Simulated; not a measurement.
# Lu2Cl2F4H4, r2SCAN: a self-consistent calculation at fixed positions

Program: an electronic-structure code (development build), plane waves with its own PAW datasets. The cell is a known structure type with other elements put in, at an estimated volume. It was generated, and needn't be a real material.

## Input

Lengths are in Å, energies in eV and positions fractional. Keys for the starting density, mixing and convergence are left out.

```yaml
crystal:
  lattice:
    - [6.353351, 0.0, 0.0]
    - [0.0, 3.609572, 0.0]
    - [-1.732559, 0.0, 6.504123]
  atoms:
    - { symbol: Lu, position: [0.27931, 0.25, 0.10637] }
    - { symbol: Lu, position: [0.72069, 0.75, 0.89363] }
    - { symbol: Cl, position: [0.2271, 0.75, 0.4222] }
    - { symbol: Cl, position: [0.7729, 0.25, 0.5778] }
    - { symbol: F, position: [0.1052, 0.75, 0.906] }
    - { symbol: F, position: [0.8948, 0.25, 0.094] }
    - { symbol: H, position: [0.131, 0.75, 0.7645] }
    - { symbol: H, position: [0.869, 0.25, 0.2355] }
    - { symbol: F, position: [0.5412, 0.75, 0.1582] }
    - { symbol: F, position: [0.4588, 0.25, 0.8418] }
    - { symbol: H, position: [0.6442, 0.75, 0.2996] }
    - { symbol: H, position: [0.3558, 0.25, 0.7004] }
kpoints:
  mp_grid: { grid: [3, 5, 3], shift: [0.0, 0.0, 0.0] }
magnetization:
  spin_polarized: false
scf:
  occupations: { method: fermi_dirac }
  lower_state_search: "off"
hamiltonian:
  pseudopotentials: { kind: paw }
  xc: r2scan
basis:
  ecutwfc: 500
```

## Result

- Free energy: -34957.2144 eV per cell, -2913.1012 eV per atom (its zero depends on the PAW datasets)
- Energy extrapolated to zero smearing: -34957.1370 eV per cell
- Valence electrons: 96
- k-points at the start of the run: 15
- Spin: not polarised

Electrons near each atom are the smooth valence density's integral over a sphere (radii in Å: Lu 1.40, Cl 1.28, F 0.96, H 0.66). The spheres may overlap, only waves up to 11 Å⁻¹ are summed, and the values aren't ionic charges.

| Atom | Electrons |
|---|---|
| Lu 1 | 22.88 |
| Lu 2 | 22.88 |
| Cl 3 | 6.21 |
| Cl 4 | 6.21 |
| F 5 | 6.87 |
| F 6 | 6.87 |
| H 7 | 0.91 |
| H 8 | 0.91 |
| F 9 | 6.87 |
| F 10 | 6.87 |
| H 11 | 0.89 |
| H 12 | 0.89 |

Long-wave Fourier components of the smooth valence density, as its integral over the cell times exp(-iG·r), in electrons:

| h k l | d, Å | Re | Im |
|---|---|---|---|
| 0 0 1 | 6.504 | 42.2 | 0.00 |
| 1 0 0 | 6.139 | -8.59 | 0.00 |
| 1 0 -1 | 5.179 | 16.3 | 0.00 |
| 1 0 1 | 3.982 | -24.7 | 0.00 |
| 0 0 2 | 3.252 | 10.3 | 0.00 |
| 1 0 -2 | 3.239 | 25.9 | 0.00 |
| 0 1 1 | 3.156 | -15.2 | 0.00 |
| 0 1 -1 | 3.156 | 15.2 | 0.00 |
| 1 1 0 | 3.112 | -23.2 | 0.00 |
| 1 -1 0 | 3.112 | 23.2 | 0.00 |
| 2 0 -1 | 3.101 | -20.4 | 0.00 |
| 2 0 0 | 3.070 | -27.8 | 0.00 |
| 1 1 -1 | 2.961 | -18.0 | 0.00 |
| 1 -1 -1 | 2.961 | 18.0 | 0.00 |

This state isn't known to be the ground state.
